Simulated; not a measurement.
# Ru2Cl6, LDA: a self-consistent calculation at fixed positions

Program: an electronic-structure code (development build), plane waves with its own PAW datasets. The cell is a known structure type with other elements put in, at an estimated volume. It was generated, and needn't be a real material.

## Input

Lengths are in Å, energies in eV and positions fractional. Keys for the starting density, mixing and convergence are left out.

```yaml
crystal:
  lattice:
    - [0.0, -3.586739, 5.267206]
    - [2.926184, -2.074147, -5.267206]
    - [4.012572, 2.074147, 5.267206]
  atoms:
    - { symbol: Ru, position: [0.0, 0.0, 0.0], spin: 2, spin_axis: [1.0, 0.0, 0.0] }
    - { symbol: Ru, position: [0.5, 0.5, 0.5], spin: 2, spin_axis: [-0.5, 0.86602, 0.0] }
    - { symbol: Cl, position: [0.4, 0.9, 0.75] }
    - { symbol: Cl, position: [0.1, 0.25, 0.75] }
    - { symbol: Cl, position: [0.75, 0.6, 0.75] }
    - { symbol: Cl, position: [0.6, 0.1, 0.25] }
    - { symbol: Cl, position: [0.9, 0.75, 0.25] }
    - { symbol: Cl, position: [0.25, 0.4, 0.25] }
kpoints:
  mp_grid: { grid: [4, 4, 3], shift: [0.0, 0.0, 0.0] }
magnetization:
  noncollinear: true
  spin_orbit: false
scf:
  occupations: { method: gaussian, width: 0.0374 }
hamiltonian:
  pseudopotentials: { kind: paw }
  xc: lda
basis:
  ecutwfc: 420
```

## Result

- Free energy: -17781.8909 eV per cell, -2222.7364 eV per atom (its zero depends on the PAW datasets)
- Energy extrapolated to zero smearing: -17781.8880 eV per cell
- Valence electrons: 74
- k-points at the start of the run: 17
- Spin: spinor wavefunctions
- Total spin moment of the cell: about (1.0, 1.7, 0.0) μB

Electrons near each atom are the smooth valence density's integral over a sphere (radii in Å: Ru 1.40, Cl 1.28). The spheres may overlap, only waves up to 11 Å⁻¹ are summed, and the values aren't ionic charges. The spin moments are the program's own, under a smooth weight round each atom that overlaps its neighbours', so an atom can show some of a neighbour's spin and they needn't add up to the total.

| Atom | Electrons | Spin moment (x, y, z), μB |
|---|---|---|
| Ru 1 | 14.63 | 0.33, 0.56, 0.00 |
| Ru 2 | 14.63 | 0.32, 0.57, 0.00 |
| Cl 3 | 6.07 | 0.03, 0.05, 0.00 |
| Cl 4 | 6.07 | 0.03, 0.05, 0.00 |
| Cl 5 | 6.07 | 0.03, 0.05, 0.00 |
| Cl 6 | 6.07 | 0.03, 0.05, 0.00 |
| Cl 7 | 6.07 | 0.03, 0.05, 0.00 |
| Cl 8 | 6.07 | 0.03, 0.05, 0.00 |

Long-wave Fourier components of the smooth valence density, as the integral over the cell of the density times exp(-iG·r), in electrons:

| h k l | d, Å | Re | Im |
|---|---|---|---|
| 0 1 -1 | 4.679 | 26.9 | 0.00 |
| 1 0 1 | 4.679 | 26.9 | 0.00 |
| 1 -1 0 | 4.679 | 26.9 | 0.00 |
| 0 1 1 | 3.446 | 19.7 | 0.00 |
| 1 0 -1 | 3.446 | 19.7 | 0.00 |
| 1 -1 2 | 3.446 | 19.7 | 0.00 |
| 1 -2 1 | 3.186 | 9.00 | 0.00 |
| 1 1 0 | 3.186 | 9.00 | 0.00 |
| 2 -1 1 | 3.186 | 9.00 | 0.00 |
| 0 0 2 | 2.942 | -1.14 | 0.00 |
| 1 1 -1 | 2.802 | -15.8 | 0.00 |
| 1 -2 0 | 2.802 | -15.8 | 0.00 |
| 1 -2 2 | 2.802 | 15.8 | 0.00 |
| 1 1 1 | 2.802 | 15.8 | 0.00 |

This state isn't known to be the ground state.
